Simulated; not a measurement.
# GeTe, PBE: a self-consistent calculation at fixed positions

Program: an electronic-structure code (development build), plane waves with its own PAW datasets. The cell is a known structure type with other elements put in, then strained and with its atoms displaced. It was generated, and needn't be a real material.

## Input

Lengths are in Å, energies in eV and positions fractional. Keys for the starting density, mixing and convergence are left out.

```yaml
crystal:
  lattice:
    - [0.042079, 3.027595, 2.949621]
    - [2.981428, 0.067925, 2.923775]
    - [2.9937, 3.014022, 0.055653]
  atoms:
    - { symbol: Ge, position: [0.012006, 0.988793, 0.979775] }
    - { symbol: Te, position: [0.493693, 0.523139, 0.479373] }
kpoints:
  mp_grid: { grid: [5, 5, 5], shift: [0.5, 0.0, 0.0] }
magnetization:
  spin_polarized: false
scf:
  occupations: { method: fermi_dirac }
  lower_state_search: "off"
hamiltonian:
  pseudopotentials: { kind: paw }
  xc: pbe
basis:
  ecutwfc: 420
```

## Result

- Free energy: -11275.0512 eV per cell, -5637.5256 eV per atom (its zero depends on the PAW datasets)
- Energy extrapolated to zero smearing: -11275.0479 eV per cell
- Valence electrons: 30
- k-points at the start of the run: 63
- Spin: not polarised

Electrons near each atom are the smooth valence density's integral over a sphere (radii in Å: Ge 1.40, Te 1.40). The spheres may overlap, only waves up to 11 Å⁻¹ are summed, and the values aren't ionic charges.

| Atom | Electrons |
|---|---|
| Ge 1 | 12.65 |
| Te 2 | 14.10 |

Long-wave Fourier components of the smooth valence density, as the integral over the cell of the density times exp(-iG·r), in electrons:

| h k l | d, Å | Re | Im |
|---|---|---|---|
| 1 1 1 | 3.474 | -0.26 | 1.01 |
| 1 0 0 | 3.409 | -0.16 | -1.19 |
| 0 0 1 | 3.387 | -0.11 | -0.04 |
| 0 1 0 | 3.370 | -0.01 | 2.21 |
| 1 0 1 | 2.986 | 18.8 | 2.07 |
| 0 1 1 | 2.966 | 18.6 | 1.71 |
| 1 1 0 | 2.908 | 18.5 | -1.02 |
| 1 1 2 | 2.123 | 13.8 | 2.87 |
| 2 1 1 | 2.112 | 14.0 | 0.76 |
| 1 2 1 | 2.087 | 13.7 | 0.66 |
| 1 -1 0 | 2.086 | 13.6 | 0.07 |
| 1 0 -1 | 2.066 | 13.5 | -2.06 |
| 0 1 -1 | 2.055 | 13.4 | -2.11 |
| 2 1 2 | 1.820 | 1.52 | 0.21 |

This state isn't known to be the ground state.
